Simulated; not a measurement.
# Ga4ZrV2, r2SCAN: a self-consistent calculation at fixed positions

Program: an electronic-structure code (development build), plane waves with its own PAW datasets. The cell is a known structure type with other elements put in, at an estimated volume. It was generated, and needn't be a real material.

## Input

Lengths are in Å, energies in eV and positions fractional. Keys for the starting density, mixing and convergence are left out.

```yaml
crystal:
  lattice:
    - [0.0, 0.0, 5.146555]
    - [3.235637, -3.235637, 2.573278]
    - [3.235637, 3.235637, -2.573278]
  atoms:
    - { symbol: Ga, position: [0.302, 0.0, 0.604] }
    - { symbol: Ga, position: [0.302, 0.396, 0.0] }
    - { symbol: Ga, position: [0.698, 0.0, 0.396] }
    - { symbol: Ga, position: [0.698, 0.604, 0.0] }
    - { symbol: Zr, position: [0.0, 0.0, 0.0] }
    - { symbol: V, position: [0.75, 0.5, 0.5] }
    - { symbol: V, position: [0.25, 0.5, 0.5] }
kpoints:
  mp_grid: { grid: [5, 4, 4], shift: [0.5, 0.0, 0.0] }
magnetization:
  spin_polarized: false
scf:
  occupations: { method: fermi_dirac }
  lower_state_search: "off"
hamiltonian:
  pseudopotentials: { kind: paw }
  xc: r2scan
basis:
  ecutwfc: 500
```

## Result

- Free energy: -25193.5354 eV per cell, -3599.0765 eV per atom (its zero depends on the PAW datasets)
- Energy extrapolated to zero smearing: -25193.4849 eV per cell
- Valence electrons: 90
- k-points at the start of the run: 27
- Spin: not polarised

Electrons near each atom are the smooth valence density's integral over a sphere (radii in Å: Ga 1.40, Zr 1.40, V 1.40). The spheres may overlap, only waves up to 11 Å⁻¹ are summed, and the values aren't ionic charges.

| Atom | Electrons |
|---|---|
| Ga 1 | 12.42 |
| Ga 2 | 12.42 |
| Ga 3 | 12.42 |
| Ga 4 | 12.42 |
| Zr 5 | 10.06 |
| V 6 | 12.35 |
| V 7 | 12.35 |

Long-wave Fourier components of the smooth valence density, as its integral over the cell times exp(-iG·r), in electrons:

| h k l | d, Å | Re | Im |
|---|---|---|---|
| 0 0 1 | 4.576 | -8.10 | 0.00 |
| 0 1 0 | 4.576 | -8.10 | 0.00 |
| 1 0 0 | 4.028 | -5.53 | 0.00 |
| 1 1 0 | 4.028 | -5.52 | 0.00 |
| 1 0 -1 | 4.028 | -5.52 | 0.00 |
| 1 1 -1 | 4.028 | -5.52 | 0.00 |
| 0 1 1 | 3.236 | -6.14 | 0.00 |
| 0 1 -1 | 3.236 | -6.14 | 0.00 |
| 2 1 -1 | 2.573 | 23.6 | 0.00 |
| 1 0 1 | 2.523 | 13.0 | 0.00 |
| 1 1 1 | 2.523 | 13.0 | 0.00 |
| 1 -1 0 | 2.523 | 13.0 | 0.00 |
| 1 2 0 | 2.523 | 13.0 | 0.00 |
| 1 2 -1 | 2.523 | 13.0 | 0.00 |

This state isn't known to be the ground state.
